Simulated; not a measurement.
# CaNi2Ge2, PBE: a self-consistent calculation at fixed positions

Program: an electronic-structure code (development build), plane waves with its own PAW datasets. The cell is a known structure type with other elements put in, at an estimated volume. It was generated, and needn't be a real material.

## Input

Lengths are in Å, energies in eV and positions fractional. Keys for the starting density, mixing and convergence are left out.

```yaml
crystal:
  lattice:
    - [0.0, 4.161341, 0.0]
    - [4.161341, 0.0, 0.0]
    - [2.08067, 2.08067, -4.804799]
  atoms:
    - { symbol: Ca, position: [0.0, 0.0, 0.0] }
    - { symbol: Ni, position: [0.75, 0.25, 0.5] }
    - { symbol: Ni, position: [0.25, 0.75, 0.5] }
    - { symbol: Ge, position: [0.379, 0.379, 0.242] }
    - { symbol: Ge, position: [0.621, 0.621, 0.758] }
kpoints:
  mp_grid: { grid: [5, 5, 4], shift: [0.0, 0.0, 0.0] }
magnetization:
  spin_polarized: false
scf:
  occupations: { method: fermi_dirac }
  lower_state_search: "off"
hamiltonian:
  pseudopotentials: { kind: paw }
  xc: pbe
basis:
  ecutwfc: 420
```

## Result

- Free energy: -22088.7652 eV per cell, -4417.7530 eV per atom (its zero depends on the PAW datasets)
- Energy extrapolated to zero smearing: -22088.7106 eV per cell
- Valence electrons: 74
- k-points at the start of the run: 33
- Spin: not polarised

Electrons near each atom are the smooth valence density's integral over a sphere (radii in Å: Ca 1.40, Ni 1.38, Ge 1.40). The spheres may overlap, only waves up to 11 Å⁻¹ are summed, and the values aren't ionic charges.

| Atom | Electrons |
|---|---|
| Ca 1 | 8.53 |
| Ni 2 | 17.83 |
| Ni 3 | 17.83 |
| Ge 4 | 13.37 |
| Ge 5 | 13.37 |

Long-wave Fourier components of the smooth valence density, as its integral over the cell times exp(-iG·r), in electrons:

| h k l | d, Å | Re | Im |
|---|---|---|---|
| 0 0 1 | 4.805 | -23.2 | 0.00 |
| 0 1 0 | 3.819 | -9.11 | 0.00 |
| 1 0 0 | 3.819 | -9.11 | 0.00 |
| 0 1 1 | 3.819 | -9.11 | 0.00 |
| 1 0 1 | 3.819 | -9.11 | 0.00 |
| 1 1 1 | 2.942 | -2.37 | 0.00 |
| 1 -1 0 | 2.942 | -2.37 | 0.00 |
| 0 1 2 | 2.538 | 16.1 | 0.00 |
| 0 1 -1 | 2.538 | 16.1 | 0.00 |
| 1 0 2 | 2.538 | 16.1 | 0.00 |
| 1 0 -1 | 2.538 | 16.1 | 0.00 |
| 1 1 0 | 2.509 | 30.3 | 0.00 |
| 1 1 2 | 2.509 | 30.3 | 0.00 |
| 1 -1 1 | 2.509 | 30.3 | 0.00 |

This state isn't known to be the ground state.
